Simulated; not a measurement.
# Ag2Ga2Se4, B3LYP: a self-consistent calculation at fixed positions

Program: an electronic-structure code (development build), plane waves with its own PAW datasets. The cell is strained, with displaced atoms. It was generated, and needn't be a real material.

## Input

Lengths are in Å, energies in eV and positions fractional. Keys for the starting density, mixing and convergence are left out.

```yaml
crystal:
  lattice:
    - [-0.016562, 5.900582, 0.029364]
    - [5.963419, -0.016562, 0.045394]
    - [2.932085, 2.915266, -5.440534]
  atoms:
    - { symbol: Ag, position: [0.981407, 0.016008, 0.00357] }
    - { symbol: Ag, position: [0.76737, 0.234501, 0.48308] }
    - { symbol: Ga, position: [0.486822, 0.546832, 0.984235] }
    - { symbol: Ga, position: [0.239185, 0.734873, 0.504377] }
    - { symbol: Se, position: [0.37254, 0.37058, 0.767855] }
    - { symbol: Se, position: [0.622941, 0.138401, 0.238657] }
    - { symbol: Se, position: [0.87166, 0.845971, 0.761019] }
    - { symbol: Se, position: [0.14977, 0.626453, 0.252777] }
kpoints:
  mp_grid: { grid: [2, 2, 2], shift: [0, 0, 0] }
magnetization:
  spin_polarized: false
scf:
  occupations: { method: fermi_dirac, width: 0.1198 }
hamiltonian:
  pseudopotentials: { kind: paw }
  xc: b3lyp
basis:
  ecutwfc: 420
```

## Result

The hybrid ran on the mesh above. Its free energy and density were then corrected to a 4×4×4 mesh, by adding the change that a BLYP run showed between the two meshes.

- Free energy: -44711.3383 eV per cell, -5588.9173 eV per atom (its zero depends on the PAW datasets)
- Valence electrons: 128
- k-points at the start of the run: 8
- Spin: not polarised

Electrons near each atom are the smooth valence density's integral over a sphere (radii in Å: Ag 1.40, Ga 1.40, Se 1.40). The spheres may overlap, only waves up to 11 Å⁻¹ are summed, and the values aren't ionic charges.

| Atom | Electrons |
|---|---|
| Ag 1 | 18.25 |
| Ag 2 | 18.20 |
| Ga 3 | 12.16 |
| Ga 4 | 12.01 |
| Se 5 | 15.13 |
| Se 6 | 15.22 |
| Se 7 | 15.23 |
| Se 8 | 15.25 |

Long-wave Fourier components of the smooth valence density, as the integral over the cell of the density times exp(-iG·r), in electrons:

| h k l | d, Å | Re | Im |
|---|---|---|---|
| 0 0 1 | 5.477 | 3.34 | -0.84 |
| 0 1 0 | 5.271 | 3.76 | -3.06 |
| 1 0 0 | 5.216 | 5.84 | 4.73 |
| 0 1 1 | 5.204 | 0.96 | 2.92 |
| 1 0 1 | 5.173 | 1.98 | -3.50 |
| 1 -1 0 | 4.206 | -0.72 | 8.94 |
| 1 1 1 | 4.182 | 0.02 | -7.27 |
| 1 1 0 | 3.353 | 45.9 | 45.9 |
| 1 -1 1 | 3.342 | 48.9 | 51.0 |
| 1 -1 -1 | 3.330 | 43.6 | -44.7 |
| 1 1 2 | 3.296 | 42.7 | -42.6 |
| 0 1 -1 | 3.135 | 7.67 | 6.15 |
| 1 0 -1 | 3.119 | 0.47 | -2.68 |
| 0 1 2 | 3.093 | 8.31 | -7.10 |

This state isn't known to be the ground state.
